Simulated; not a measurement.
# NpO2, PBE +U with spin-orbit coupling: a self-consistent calculation at fixed positions

Program: an electronic-structure code (development build), plane waves with its own PAW datasets. The cell is a known structure type with other elements put in, at an estimated volume. It was generated, and needn't be a real material.

## Input

Lengths are in Å, energies in eV and positions fractional. Keys for the starting density, mixing and convergence are left out.

```yaml
crystal:
  lattice:
    - [0.0, 2.73120114, 2.73120114]
    - [2.73120114, 0.0, 2.73120114]
    - [2.73120114, 2.73120114, 0.0]
  atoms:
    - { symbol: Np, position: [0.0, 0.0, 0.0] }
    - { symbol: O, position: [0.25, 0.25, 0.25] }
    - { symbol: O, position: [0.75, 0.75, 0.75] }
kpoints:
  mp_grid: { grid: [6, 6, 6], shift: [0.0, 0.0, 0.0] }
magnetization:
  noncollinear: true
  spin_orbit: true
scf:
  occupations: { method: fermi_dirac, width: 0.0195 }
hamiltonian:
  pseudopotentials: { kind: paw_fr }
  xc: pbe
  hubbard:
    projectors: all-electron-ortho-atomic
    sites: [{ species: Np, l: f, u_eff: 6.76 }]
basis:
  ecutwfc: 420
```

## Result

- Free energy: -15791.0391 eV per cell, -5263.6797 eV per atom (its zero depends on the PAW datasets)
- Energy extrapolated to zero smearing: -15791.0379 eV per cell
- Valence electrons: 27
- k-points at the start of the run: 112 (the crystal's symmetry wasn't imposed)
- Spin: spinor wavefunctions, with every site's spin moment under 0.01 μB

Electrons near each atom are the smooth valence density's integral over a sphere (radii in Å: Np 1.40, O 0.95). The spheres may overlap, only waves up to 11 Å⁻¹ are summed, and the values aren't ionic charges.

| Atom | Electrons |
|---|---|
| Np 1 | 11.99 |
| O 2 | 5.74 |
| O 3 | 5.74 |

Eigenvalues of the Hubbard occupation matrices (spin and orbital together):

- Np 1 5f: 0.02 0.02 0.02 0.02 0.03 0.03 0.03 0.03 0.09 0.09 0.63 0.63 0.99 0.99

Long-wave Fourier components of the smooth valence density, as the integral over the cell of the density times exp(-iG·r), in electrons:

| h k l | d, Å | Re | Im |
|---|---|---|---|
| 0 0 1 | 3.154 | 6.95 | 0.00 |
| 0 1 0 | 3.154 | 6.95 | 0.00 |
| 1 0 0 | 3.154 | 6.95 | 0.00 |
| 1 1 1 | 3.154 | 6.94 | 0.00 |
| 0 1 1 | 2.731 | -2.90 | 0.00 |
| 1 0 1 | 2.731 | -2.90 | 0.00 |
| 1 1 0 | 2.731 | -2.90 | 0.00 |
| 0 1 -1 | 1.931 | 8.37 | 0.00 |
| 1 0 -1 | 1.931 | 8.37 | 0.00 |
| 1 1 2 | 1.931 | 8.38 | 0.00 |
| 1 -1 0 | 1.931 | 8.37 | 0.00 |
| 1 2 1 | 1.931 | 8.38 | 0.00 |
| 2 1 1 | 1.931 | 8.38 | 0.00 |
| 0 1 2 | 1.647 | 1.44 | 0.00 |

A later search on this cell and these settings reached a lower state, so the state above isn't the ground state. An open f shell has many self-consistent states, and a run often ends in a higher one.
